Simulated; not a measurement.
# Pt12Hf4, a composed functional: a self-consistent calculation at fixed positions

Program: an electronic-structure code (development build), plane waves with its own PAW datasets. The cell is disordered. It was generated, and needn't be a real material.

## Input

Lengths are in Å, energies in eV and positions fractional. Keys for the starting density, mixing and convergence are left out.

```yaml
crystal:
  lattice:
    - [6.814702, -0.714614, 0.899276]
    - [1.436848, 5.719099, 0.745864]
    - [0.572395, -0.493688, 7.097203]
  atoms:
    - { symbol: Pt, position: [0.172734, 0.369477, 0.994171] }
    - { symbol: Pt, position: [0.319235, 0.470087, 0.619177] }
    - { symbol: Pt, position: [0.857398, 0.533795, 0.843711] }
    - { symbol: Pt, position: [0.878773, 0.163298, 0.018573] }
    - { symbol: Pt, position: [0.672117, 0.501493, 0.588054] }
    - { symbol: Pt, position: [0.112509, 0.996732, 0.220858] }
    - { symbol: Hf, position: [0.372307, 0.612661, 0.180326] }
    - { symbol: Hf, position: [0.059388, 0.367778, 0.422275] }
    - { symbol: Hf, position: [0.4816, 0.975407, 0.552734] }
    - { symbol: Hf, position: [0.092782, 0.861647, 0.760926] }
    - { symbol: Pt, position: [0.565943, 0.315371, 0.902188] }
    - { symbol: Pt, position: [0.862024, 0.799663, 0.423576] }
    - { symbol: Pt, position: [0.421091, 0.157339, 0.219256] }
    - { symbol: Pt, position: [0.37672, 0.984322, 0.930545] }
    - { symbol: Pt, position: [0.683226, 0.84951, 0.060051] }
    - { symbol: Pt, position: [0.75156, 0.480385, 0.23516] }
kpoints:
  mp_grid: { grid: [3, 3, 3], shift: [0.0, 0.0, 0.0] }
magnetization:
  spin_polarized: false
scf:
  occupations: { method: fermi_dirac }
  lower_state_search: "off"
hamiltonian:
  pseudopotentials: { kind: paw }
  xc: { exchange: r2scan, correlation: pbesol }
basis:
  ecutwfc: 500
```

## Result

- Free energy: -213583.8255 eV per cell, -13348.9891 eV per atom (its zero depends on the PAW datasets)
- Energy extrapolated to zero smearing: -213583.6446 eV per cell
- Valence electrons: 320
- k-points at the start of the run: 14
- Spin: not polarised

Electrons near each atom are the smooth valence density's integral over a sphere (radii in Å: Pt 1.40, Hf 1.40). The spheres may overlap, only waves up to 11 Å⁻¹ are summed, and the values aren't ionic charges.

| Atom | Electrons |
|---|---|
| Pt 1 | 17.42 |
| Pt 2 | 17.20 |
| Pt 3 | 17.47 |
| Pt 4 | 17.73 |
| Pt 5 | 17.62 |
| Pt 6 | 17.65 |
| Hf 7 | 24.15 |
| Hf 8 | 24.09 |
| Hf 9 | 23.94 |
| Hf 10 | 23.91 |
| Pt 11 | 17.63 |
| Pt 12 | 17.34 |
| Pt 13 | 17.67 |
| Pt 14 | 17.71 |
| Pt 15 | 17.53 |
| Pt 16 | 17.44 |

Long-wave Fourier components of the smooth valence density, as its integral over the cell times exp(-iG·r), in electrons:

| h k l | d, Å | Re | Im |
|---|---|---|---|
| 0 0 1 | 6.962 | 20.3 | -14.8 |
| 1 0 0 | 6.680 | -7.44 | -11.9 |
| 0 1 0 | 5.866 | -12.4 | -5.02 |
| 1 0 1 | 5.411 | -6.14 | 1.66 |
| 1 1 0 | 4.756 | -19.5 | -17.8 |
| 0 1 1 | 4.590 | 4.45 | -12.4 |
| 1 0 -1 | 4.388 | -3.23 | -0.86 |
| 0 1 -1 | 4.388 | 23.4 | -16.2 |
| 1 1 1 | 4.315 | 12.7 | 7.33 |
| 1 -1 0 | 4.126 | 1.79 | -18.5 |
| 1 -1 1 | 3.708 | 34.4 | -14.6 |
| 1 1 -1 | 3.628 | 35.9 | -8.45 |
| 0 0 2 | 3.481 | 13.5 | -10.2 |
| 1 -1 -1 | 3.410 | -31.5 | 17.6 |

This state isn't known to be the ground state.
